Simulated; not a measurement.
# Sb2Ag6P6, r2SCAN: a self-consistent calculation at fixed positions

Program: an electronic-structure code (development build), plane waves with its own PAW datasets. The cell is a slab in vacuum. It was generated, and needn't be a real material.

## Input

Lengths are in Å, energies in eV and positions fractional. Keys for the starting density, mixing and convergence are left out.

```yaml
crystal:
  lattice:
    - [6.94665, 0.0, 0.0]
    - [-2.047518, -6.416964, 0.0]
    - [0.0, 0.0, 14.836828]
  atoms:
    - { symbol: Sb, position: [0.849023, 0.868715, 0.219399] }
    - { symbol: Sb, position: [0.179444, 0.227282, 0.439082] }
    - { symbol: Ag, position: [0.613312, 0.961127, 0.429884] }
    - { symbol: Ag, position: [0.117913, 0.30186, 0.155925] }
    - { symbol: Ag, position: [0.242029, 0.688546, 0.341402] }
    - { symbol: Ag, position: [0.659604, 0.505221, 0.380728] }
    - { symbol: Ag, position: [0.317215, 0.891017, 0.112912] }
    - { symbol: Ag, position: [0.613663, 0.274145, 0.174473] }
    - { symbol: P, position: [0.17872, 0.231429, 0.01214] }
    - { symbol: P, position: [0.981006, 0.394067, 0.328783] }
    - { symbol: P, position: [0.345377, 0.00411, 0.317304] }
    - { symbol: P, position: [0.995195, 0.655968, 0.096786] }
    - { symbol: P, position: [0.694627, 0.025689, 0.069834] }
    - { symbol: P, position: [0.55913, 0.601284, 0.234649] }
kpoints:
  mp_grid: { grid: [3, 3, 1], shift: [0.0, 0.0, 0.0] }
magnetization:
  spin_polarized: false
scf:
  occupations: { method: fermi_dirac }
  lower_state_search: "off"
hamiltonian:
  pseudopotentials: { kind: paw }
  xc: r2scan
basis:
  ecutwfc: 500
```

## Result

- Free energy: -63164.4016 eV per cell, -4511.7430 eV per atom (its zero depends on the PAW datasets)
- Energy extrapolated to zero smearing: -63164.2667 eV per cell
- Valence electrons: 174
- k-points at the start of the run: 5
- Spin: not polarised

Electrons near each atom are the smooth valence density's integral over a sphere (radii in Å: Sb 1.40, Ag 1.40, P 1.39). The spheres may overlap, only waves up to 11 Å⁻¹ are summed, and the values aren't ionic charges.

| Atom | Electrons |
|---|---|
| Sb 1 | 13.16 |
| Sb 2 | 12.91 |
| Ag 3 | 17.86 |
| Ag 4 | 18.06 |
| Ag 5 | 18.47 |
| Ag 6 | 17.97 |
| Ag 7 | 18.05 |
| Ag 8 | 18.01 |
| P 9 | 4.05 |
| P 10 | 4.47 |
| P 11 | 4.72 |
| P 12 | 4.17 |
| P 13 | 4.13 |
| P 14 | 4.63 |

Long-wave Fourier components of the smooth valence density, as its integral over the cell times exp(-iG·r), in electrons:

| h k l | d, Å | Re | Im |
|---|---|---|---|
| 0 0 1 | 14.837 | -8.92 | -119 |
| 0 0 2 | 7.418 | -12.8 | 1.71 |
| 1 0 0 | 6.618 | -13.2 | -9.85 |
| 0 1 0 | 6.417 | 8.69 | -6.57 |
| 1 0 1 | 6.044 | 9.03 | -2.67 |
| 1 0 -1 | 6.044 | 15.7 | -17.9 |
| 0 1 1 | 5.890 | 8.26 | -7.09 |
| 0 1 -1 | 5.890 | 8.50 | -8.60 |
| 1 -1 0 | 5.521 | -10.5 | 5.28 |
| 1 -1 1 | 5.175 | -8.19 | -0.90 |
| 1 -1 -1 | 5.175 | -5.60 | -18.6 |
| 0 0 3 | 4.946 | -20.4 | -48.8 |
| 1 0 2 | 4.938 | -13.2 | -18.8 |
| 1 0 -2 | 4.938 | 2.43 | 4.14 |

This state isn't known to be the ground state.
